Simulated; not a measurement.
# Na2H3, a composed functional: a self-consistent calculation at fixed positions

Program: an electronic-structure code (development build), plane waves with its own PAW datasets. The cell is a known structure type with other elements put in, then strained and with its atoms displaced. It was generated, and needn't be a real material.

## Input

Lengths are in Å, energies in eV and positions fractional. Keys for the starting density, mixing and convergence are left out.

```yaml
crystal:
  lattice:
    - [3.798924, 0.014007, 0.004009]
    - [0.014007, 3.743431, 0.018353]
    - [0.004009, 0.018353, 3.747189]
  atoms:
    - { symbol: Na, position: [0.042832, 0.049521, 0.008683] }
    - { symbol: Na, position: [0.52368, 0.544519, 0.502783] }
    - { symbol: H, position: [0.500205, 0.040278, 0.965828] }
    - { symbol: H, position: [0.970001, 0.458211, 0.007068] }
    - { symbol: H, position: [0.997148, 0.990556, 0.518425] }
kpoints:
  mp_grid: { grid: [3, 3, 3], shift: [0, 0, 0] }
magnetization:
  spin_polarized: false
scf:
  occupations: { method: cold, width: 0.1412 }
hamiltonian:
  pseudopotentials: { kind: paw }
  xc:
    exchange: pbe
    correlation: pbe
    exx: { coeff: 0.143, omega: 0.168 }
basis:
  ecutwfc: 420
```

## Result

The hybrid ran on the mesh above. Its free energy and density were then corrected to a 5×5×5 mesh, by adding the change that a PBE run showed between the two meshes.

- Free energy: -3017.3615 eV per cell, -603.4723 eV per atom (its zero depends on the PAW datasets)
- Valence electrons: 21
- k-points at the start of the run: 14
- Spin: not polarised

Electrons near each atom are the smooth valence density's integral over a sphere (radii in Å: Na 1.40, H 0.66). The spheres may overlap, only waves up to 11 Å⁻¹ are summed, and the values aren't ionic charges.

| Atom | Electrons |
|---|---|
| Na 1 | 8.94 |
| Na 2 | 8.23 |
| H 3 | 0.60 |
| H 4 | 0.61 |
| H 5 | 0.60 |

Long-wave Fourier components of the smooth valence density, as its integral over the cell times exp(-iG·r), in electrons:

| h k l | d, Å | Re | Im |
|---|---|---|---|
| 1 0 0 | 3.799 | 0.74 | -0.64 |
| 0 0 1 | 3.747 | 0.86 | -0.02 |
| 0 1 0 | 3.743 | 0.83 | -0.57 |
| 1 1 0 | 2.676 | 10.5 | -6.16 |
| 1 0 1 | 2.671 | 11.6 | -3.05 |
| 1 0 -1 | 2.665 | 11.8 | -1.93 |
| 0 1 1 | 2.661 | 11.3 | -4.23 |
| 1 -1 0 | 2.656 | 11.9 | 0.89 |
| 0 1 -1 | 2.635 | 11.4 | -3.84 |
| 1 1 1 | 2.187 | -2.05 | -1.06 |
| 1 -1 -1 | 2.173 | -1.49 | -0.34 |
| 1 1 -1 | 2.169 | -1.69 | -0.67 |
| 1 -1 1 | 2.162 | -1.41 | -0.81 |
| 2 0 0 | 1.899 | 10.5 | -3.98 |

This state isn't known to be the ground state.
